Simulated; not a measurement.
# SeCu, r2SCAN: a self-consistent calculation at fixed positions

Program: an electronic-structure code (development build), plane waves with its own PAW datasets. The system is an isolated atom, molecule or cluster in a periodic box.

## Input

Lengths are in Å, energies in eV and positions fractional. Keys for the starting density, mixing and convergence are left out.

```yaml
crystal:
  lattice:
    - [10.311933, 0.0, 0.0]
    - [0.0, 9.053885, 0.0]
    - [0.0, 0.0, 11.542855]
  atoms:
    - { symbol: Se, position: [0.260344, 0.676182, 0.889412] }
    - { symbol: Cu, position: [0.22271, 0.615189, 0.124468] }
kpoints:
  mp_grid: { grid: [1, 1, 1], shift: [0.0, 0.0, 0.0] }
magnetization:
  spin_polarized: false
scf:
  occupations: { method: fermi_dirac }
  lower_state_search: "off"
hamiltonian:
  pseudopotentials: { kind: paw }
  xc: r2scan
basis:
  ecutwfc: 500
```

## Result

- Free energy: -12104.4262 eV per cell, -6052.2131 eV per atom (its zero depends on the PAW datasets)
- Energy extrapolated to zero smearing: -12104.3135 eV per cell
- Valence electrons: 35
- k-points at the start of the run: 1
- Spin: not polarised

Electrons near each atom are the smooth valence density's integral over a sphere (radii in Å: Se 1.40, Cu 1.40). The spheres may overlap, only waves up to 11 Å⁻¹ are summed, and the values aren't ionic charges.

| Atom | Electrons |
|---|---|
| Se 1 | 14.59 |
| Cu 2 | 17.86 |

Long-wave Fourier components of the smooth valence density, as its integral over the cell times exp(-iG·r), in electrons:

| h k l | d, Å | Re | Im |
|---|---|---|---|
| 0 0 1 | 11.543 | 25.2 | -2.81 |
| 1 0 0 | 10.312 | 2.09 | -33.5 |
| 0 1 0 | 9.054 | -20.4 | 25.8 |
| 1 0 1 | 7.690 | -1.34 | -26.9 |
| 1 0 -1 | 7.690 | 4.18 | -21.4 |
| 0 1 1 | 7.124 | -14.9 | 23.7 |
| 0 1 -1 | 7.124 | -14.4 | 13.6 |
| 1 1 0 | 6.804 | 22.9 | 20.8 |
| 1 -1 0 | 6.804 | -26.5 | 18.5 |
| 1 1 1 | 5.861 | 23.5 | 16.8 |
| 1 1 -1 | 5.861 | 9.90 | 12.8 |
| 1 -1 1 | 5.861 | -16.2 | 14.9 |
| 1 -1 -1 | 5.861 | -22.2 | 11.7 |
| 0 0 2 | 5.771 | 2.97 | -3.30 |

This state isn't known to be the ground state.
